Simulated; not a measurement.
# Mn4S8Cu2, a composed functional: a self-consistent calculation at fixed positions

Program: an electronic-structure code (development build), plane waves with its own PAW datasets. The cell is a known structure type with other elements put in, at an estimated volume. It was generated, and needn't be a real material.

## Input

Lengths are in Å, energies in eV and positions fractional. Keys for the starting density, mixing and convergence are left out.

```yaml
crystal:
  lattice:
    - [0.0, 4.92880081, 4.92880081]
    - [4.92880081, 0.0, 4.92880081]
    - [4.92880081, 4.92880081, 0.0]
  atoms:
    - { symbol: Mn, position: [0.625, 0.625, 0.625] }
    - { symbol: Mn, position: [0.125, 0.625, 0.625] }
    - { symbol: Mn, position: [0.625, 0.625, 0.125] }
    - { symbol: Mn, position: [0.625, 0.125, 0.625] }
    - { symbol: S, position: [0.3893, 0.3893, 0.3893] }
    - { symbol: S, position: [0.4179, 0.8607, 0.8607] }
    - { symbol: S, position: [0.3893, 0.3893, 0.8321] }
    - { symbol: S, position: [0.8607, 0.4179, 0.8607] }
    - { symbol: S, position: [0.8321, 0.3893, 0.3893] }
    - { symbol: S, position: [0.8607, 0.8607, 0.8607] }
    - { symbol: S, position: [0.3893, 0.8321, 0.3893] }
    - { symbol: S, position: [0.8607, 0.8607, 0.4179] }
    - { symbol: Cu, position: [0.0, 0.0, 0.0] }
    - { symbol: Cu, position: [0.25, 0.25, 0.25] }
kpoints:
  mp_grid: { grid: [3, 3, 3], shift: [0.0, 0.0, 0.0] }
magnetization:
  spin_polarized: false
scf:
  occupations: { method: fermi_dirac, width: 0.0197 }
  lower_state_search: "off"
hamiltonian:
  pseudopotentials: { kind: paw }
  xc: { exchange: { b88: 0.46, rpbe: 0.54 }, correlation: pbe }
basis:
  ecutwfc: 420
```

## Result

- Free energy: -36129.8562 eV per cell, -2580.7040 eV per atom (its zero depends on the PAW datasets)
- Energy extrapolated to zero smearing: -36129.8420 eV per cell
- Valence electrons: 146
- k-points at the start of the run: 4
- Spin: not polarised

Electrons near each atom are the smooth valence density's integral over a sphere (radii in Å: Mn 1.40, S 1.32, Cu 1.40). The spheres may overlap, only waves up to 11 Å⁻¹ are summed, and the values aren't ionic charges.

| Atom | Electrons |
|---|---|
| Mn 1 | 14.86 |
| Mn 2 | 14.86 |
| Mn 3 | 14.86 |
| Mn 4 | 14.86 |
| S 5 | 5.42 |
| S 6 | 5.42 |
| S 7 | 5.42 |
| S 8 | 5.42 |
| S 9 | 5.42 |
| S 10 | 5.42 |
| S 11 | 5.42 |
| S 12 | 5.42 |
| Cu 13 | 18.48 |
| Cu 14 | 18.48 |

Long-wave Fourier components of the smooth valence density, as its integral over the cell times exp(-iG·r), in electrons:

| h k l | d, Å | Re | Im |
|---|---|---|---|
| 0 1 0 | 5.691 | -5.02 | 5.02 |
| 1 0 0 | 5.691 | -5.02 | 5.02 |
| 1 1 1 | 5.691 | -5.02 | -5.02 |
| 0 0 1 | 5.691 | -5.02 | 5.02 |
| 1 -1 0 | 3.485 | 31.6 | 0.00 |
| 0 1 -1 | 3.485 | 31.6 | 0.00 |
| 1 0 -1 | 3.485 | 31.6 | 0.00 |
| 1 1 2 | 3.485 | 31.6 | 0.00 |
| 1 2 1 | 3.485 | 31.6 | 0.00 |
| 2 1 1 | 3.485 | 31.6 | 0.00 |
| 0 2 1 | 2.972 | 28.4 | 28.4 |
| 1 -1 1 | 2.972 | 28.4 | -28.4 |
| 1 -1 -1 | 2.972 | 28.4 | 28.4 |
| 2 0 1 | 2.972 | 28.4 | 28.4 |

This state isn't known to be the ground state.
